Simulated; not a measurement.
# V2F6, PBE +U: a self-consistent calculation at fixed positions

Program: an electronic-structure code (development build), plane waves with its own PAW datasets. The cell is a known structure type with other elements put in, at an estimated volume. It was generated, and needn't be a real material.

## Input

Lengths are in Å, energies in eV and positions fractional. Keys for the starting density, mixing and convergence are left out.

```yaml
crystal:
  lattice:
    - [3.95384779, 0.0, 0.0]
    - [0.0, 3.95384779, 0.0]
    - [0.0, 0.0, 7.90769559]
  atoms:
    - { symbol: V, position: [0.0, 0.0, 0.0], spin: 2.0 }
    - { symbol: V, position: [0.0, 0.0, 0.5], spin: 2.0 }
    - { symbol: F, position: [0.5, 0.0, 0.0] }
    - { symbol: F, position: [0.5, 0.0, 0.5] }
    - { symbol: F, position: [0.0, 0.5, 0.0] }
    - { symbol: F, position: [0.0, 0.5, 0.5] }
    - { symbol: F, position: [0.0, 0.0, 0.25] }
    - { symbol: F, position: [0.0, 0.0, 0.75] }
kpoints:
  mp_grid: { grid: [5, 5, 3], shift: [0.5, 0.5, 0.0] }
magnetization:
  spin_polarized: true
scf:
  occupations: { method: fermi_dirac }
hamiltonian:
  pseudopotentials: { kind: paw }
  xc: pbe
  hubbard:
    sites: [{ species: V, l: d, u_eff: 2.15 }]
    projectors: all-electron-ortho-atomic
basis:
  ecutwfc: 420
```

## Result

- Free energy: -10678.8432 eV per cell, -1334.8554 eV per atom (its zero depends on the PAW datasets)
- Energy extrapolated to zero smearing: -10678.8420 eV per cell
- Valence electrons: 68
- k-points at the start of the run: 38 (the crystal's symmetry wasn't imposed)
- Spin: collinear
- Total spin moment of the cell: about 4.0 μB

Electrons near each atom are the smooth valence density's integral over a sphere (radii in Å: V 1.40, F 0.96). The spheres may overlap, only waves up to 11 Å⁻¹ are summed, and the values aren't ionic charges. The spin moments are the program's own, from other spheres that don't overlap.

| Atom | Electrons | Spin moment, μB |
|---|---|---|
| V 1 | 12.48 | 1.56 |
| V 2 | 12.48 | 1.56 |
| F 3 | 6.74 | 0.02 |
| F 4 | 6.74 | 0.02 |
| F 5 | 6.74 | 0.02 |
| F 6 | 6.74 | 0.02 |
| F 7 | 6.74 | 0.00 |
| F 8 | 6.74 | 0.00 |

Long-wave Fourier components of the smooth valence density, as the integral over the cell of the density times exp(-iG·r), in electrons:

| h k l | d, Å | Re | Im |
|---|---|---|---|
| 0 0 2 | 3.954 | 31.2 | 0.00 |
| 0 1 0 | 3.954 | 31.1 | 0.00 |
| 1 0 0 | 3.954 | 31.1 | 0.00 |
| 0 1 1 | 3.536 | -0.04 | 0.00 |
| 0 1 -1 | 3.536 | 0.04 | 0.00 |
| 0 1 2 | 2.796 | 4.95 | 0.00 |
| 0 1 -2 | 2.796 | 4.95 | 0.00 |
| 1 0 2 | 2.796 | 4.86 | 0.00 |
| 1 0 -2 | 2.796 | 5.04 | 0.00 |
| 1 1 0 | 2.796 | 4.92 | 0.00 |
| 1 -1 0 | 2.796 | 4.92 | 0.00 |
| 1 1 1 | 2.636 | 0.07 | 0.00 |
| 1 1 -1 | 2.636 | 0.10 | 0.00 |
| 1 -1 1 | 2.636 | -0.07 | 0.00 |

This state isn't known to be the ground state.
